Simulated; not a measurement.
# Be2As, B3LYP: a self-consistent calculation at fixed positions

Program: an electronic-structure code (development build), plane waves with its own PAW datasets. The system is an isolated atom, molecule or cluster in a periodic box.

## Input

Lengths are in Å, energies in eV and positions fractional. Keys for the starting density, mixing and convergence are left out.

```yaml
crystal:
  lattice:
    - [10.829081, 0.0, 0.0]
    - [0.0, 10.829081, 0.0]
    - [0.0, 0.0, 10.829081]
  atoms:
    - { symbol: Be, position: [0.5, 0.5, 0.5] }
    - { symbol: As, position: [0.336780402, 0.5, 0.620053026] }
    - { symbol: Be, position: [0.336780402, 0.336780402, 0.5] }
kpoints:
  mp_grid: { grid: [1, 1, 1], shift: [0, 0, 0] }
magnetization:
  spin_polarized: false
scf:
  occupations: { method: fermi_dirac }
hamiltonian:
  pseudopotentials: { kind: paw }
  xc: b3lyp
total_charge: -1
basis:
  ecutwfc: 420
```

## Result

- Free energy: -5050.1212 eV per cell, -1683.3737 eV per atom (its zero depends on the PAW datasets)
- Valence electrons: 20
- k-points at the start of the run: 1
- Spin: not polarised

Electrons near each atom are the smooth valence density's integral over a sphere (radii in Å: Be 1.31, As 1.40). The spheres may overlap, only waves up to 11 Å⁻¹ are summed, and the values aren't ionic charges.

| Atom | Electrons |
|---|---|
| Be 1 | 1.40 |
| As 2 | 13.98 |
| Be 3 | 1.40 |

Long-wave Fourier components of the smooth valence density, as its integral over the cell times exp(-iG·r), in electrons:

| h k l | d, Å | Re | Im |
|---|---|---|---|
| 0 0 1 | 10.829 | -14.6 | 10.1 |
| 0 1 0 | 10.829 | -17.7 | -1.65 |
| 1 0 0 | 10.829 | -10.6 | -14.3 |
| 0 1 1 | 7.657 | 12.8 | -8.32 |
| 0 1 -1 | 7.657 | 12.9 | 11.1 |
| 1 0 1 | 7.657 | 16.2 | 5.23 |
| 1 0 -1 | 7.657 | -0.47 | 15.3 |
| 1 1 0 | 7.657 | 8.30 | 13.7 |
| 1 -1 0 | 7.657 | 10.6 | 12.1 |
| 1 1 1 | 6.252 | -14.0 | -4.95 |
| 1 1 -1 | 6.252 | 2.07 | -14.7 |
| 1 -1 1 | 6.252 | -16.0 | -3.63 |
| 1 -1 -1 | 6.252 | 0.05 | -13.3 |
| 0 0 2 | 5.415 | 3.30 | -13.0 |

This state isn't known to be the ground state.
